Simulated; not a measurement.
# Ce2N2, PBE: a self-consistent calculation at fixed positions

Program: an electronic-structure code (development build), plane waves with its own PAW datasets. The cell is a known structure type with other elements put in, at an estimated volume. It was generated, and needn't be a real material.

## Input

Lengths are in Å, energies in eV and positions fractional. Keys for the starting density, mixing and convergence are left out.

```yaml
crystal:
  lattice:
    - [4.95860594, 2.47930297, 2.47930297]
    - [2.47930297, 4.95860594, 2.47930297]
    - [2.47930297, 2.47930297, 4.95860594]
  atoms:
    - { symbol: Ce, position: [0.0, 0.0, 0.0], spin: 1.0 }
    - { symbol: Ce, position: [0.5, 0.5, 0.5], spin: 1.0 }
    - { symbol: "N", position: [0.25, 0.25, 0.25] }
    - { symbol: "N", position: [0.75, 0.75, 0.75] }
kpoints:
  mp_grid: { grid: [6, 6, 6], shift: [0.5, 0.5, 0.5] }
magnetization:
  spin_polarized: true
scf:
  occupations: { method: fermi_dirac, width: 0.0109 }
hamiltonian:
  pseudopotentials: { kind: paw }
  xc: pbe
basis:
  ecutwfc: 420
```

## Result

- Free energy: -13924.9898 eV per cell, -3481.2475 eV per atom (its zero depends on the PAW datasets)
- Energy extrapolated to zero smearing: -13924.9888 eV per cell
- Valence electrons: 34
- k-points at the start of the run: 28
- Spin: collinear
- Total spin moment of the cell: about 0.0 μB

Electrons near each atom are the smooth valence density's integral over a sphere (radii in Å: Ce 1.40, N 1.02). The spheres may overlap, only waves up to 11 Å⁻¹ are summed, and the values aren't ionic charges. The spin moments are the program's own, from other spheres that don't overlap.

| Atom | Electrons | Spin moment, μB |
|---|---|---|
| Ce 1 | 9.53 | 0.02 |
| Ce 2 | 9.53 | 0.02 |
| N 3 | 4.85 | 0.00 |
| N 4 | 4.85 | 0.00 |

Long-wave Fourier components of the smooth valence density, as its integral over the cell times exp(-iG·r), in electrons:

| h k l | d, Å | Re | Im |
|---|---|---|---|
| 1 0 1 | 2.863 | 1.71 | 0.00 |
| 2 2 2 | 2.863 | 1.71 | 0.00 |
| 0 1 1 | 2.863 | 1.71 | 0.00 |
| 1 1 0 | 2.863 | 1.71 | 0.00 |
| 1 1 2 | 2.479 | 11.9 | 0.00 |
| 1 2 1 | 2.479 | 11.9 | 0.00 |
| 2 1 1 | 2.479 | 11.9 | 0.00 |
| 0 1 -1 | 1.753 | 4.26 | 0.00 |
| 1 -1 0 | 1.753 | 4.26 | 0.00 |
| 3 2 3 | 1.753 | 4.26 | 0.00 |
| 3 3 2 | 1.753 | 4.26 | 0.00 |
| 1 0 -1 | 1.753 | 4.26 | 0.00 |
| 2 3 3 | 1.753 | 4.26 | 0.00 |
| 2 1 3 | 1.495 | -2.42 | 0.00 |

This state isn't known to be the ground state. An open f shell has many self-consistent states, and a run often ends in a higher one.
